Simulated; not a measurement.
# SnLuAs, r2SCAN: a self-consistent calculation at fixed positions

Program: an electronic-structure code (development build), plane waves with its own PAW datasets. The cell is a known structure type with other elements put in, at an estimated volume, with no exact symmetry. It was generated, and needn't be a real material.

## Input

Lengths are in Å, energies in eV and positions fractional. Keys for the starting density, mixing and convergence are left out.

```yaml
crystal:
  lattice:
    - [0.00298438, 3.32615077, 3.31729932]
    - [3.33701396, 0.01221442, 3.30807029]
    - [3.38228111, 3.3621899, -0.03305374]
  atoms:
    - { symbol: Sn, position: [0.020499, 0.020696, 0.894439] }
    - { symbol: Lu, position: [0.504545, 0.529631, 0.501622] }
    - { symbol: As, position: [0.189979, 0.253342, 0.292063] }
kpoints:
  mp_grid: { grid: [5, 5, 5], shift: [0.5, 0.0, 0.5] }
magnetization:
  spin_polarized: false
scf:
  occupations: { method: fermi_dirac, width: 0.1181 }
  lower_state_search: "off"
hamiltonian:
  pseudopotentials: { kind: paw }
  xc: r2scan
basis:
  ecutwfc: 500
```

## Result

- Free energy: -25647.0945 eV per cell, -8549.0315 eV per atom (its zero depends on the PAW datasets)
- Energy extrapolated to zero smearing: -25647.0676 eV per cell
- Valence electrons: 54
- k-points at the start of the run: 63
- Spin: not polarised

Electrons near each atom are the smooth valence density's integral over a sphere (radii in Å: Sn 1.40, Lu 1.40, As 1.40). The spheres may overlap, only waves up to 11 Å⁻¹ are summed, and the values aren't ionic charges.

| Atom | Electrons |
|---|---|
| Sn 1 | 12.47 |
| Lu 2 | 22.91 |
| As 3 | 14.43 |

Long-wave Fourier components of the smooth valence density, as its integral over the cell times exp(-iG·r), in electrons:

| h k l | d, Å | Re | Im |
|---|---|---|---|
| 0 0 1 | 3.903 | -14.8 | -4.98 |
| 1 1 1 | 3.852 | -10.9 | 19.8 |
| 1 0 0 | 3.847 | -5.36 | -11.5 |
| 0 1 0 | 3.833 | -9.54 | -9.29 |
| 0 1 1 | 3.358 | 15.1 | 4.06 |
| 1 0 1 | 3.338 | 15.0 | 2.60 |
| 1 1 0 | 3.329 | 16.2 | -9.97 |
| 1 1 2 | 2.384 | 25.9 | 0.74 |
| 1 0 -1 | 2.379 | 26.0 | 0.27 |
| 0 1 -1 | 2.365 | 27.1 | -5.07 |
| 1 -1 0 | 2.350 | 28.3 | 5.51 |
| 1 2 1 | 2.349 | 27.8 | -3.50 |
| 2 1 1 | 2.349 | 27.6 | 1.85 |
| 0 1 2 | 2.038 | -6.82 | 13.7 |

This state isn't known to be the ground state.
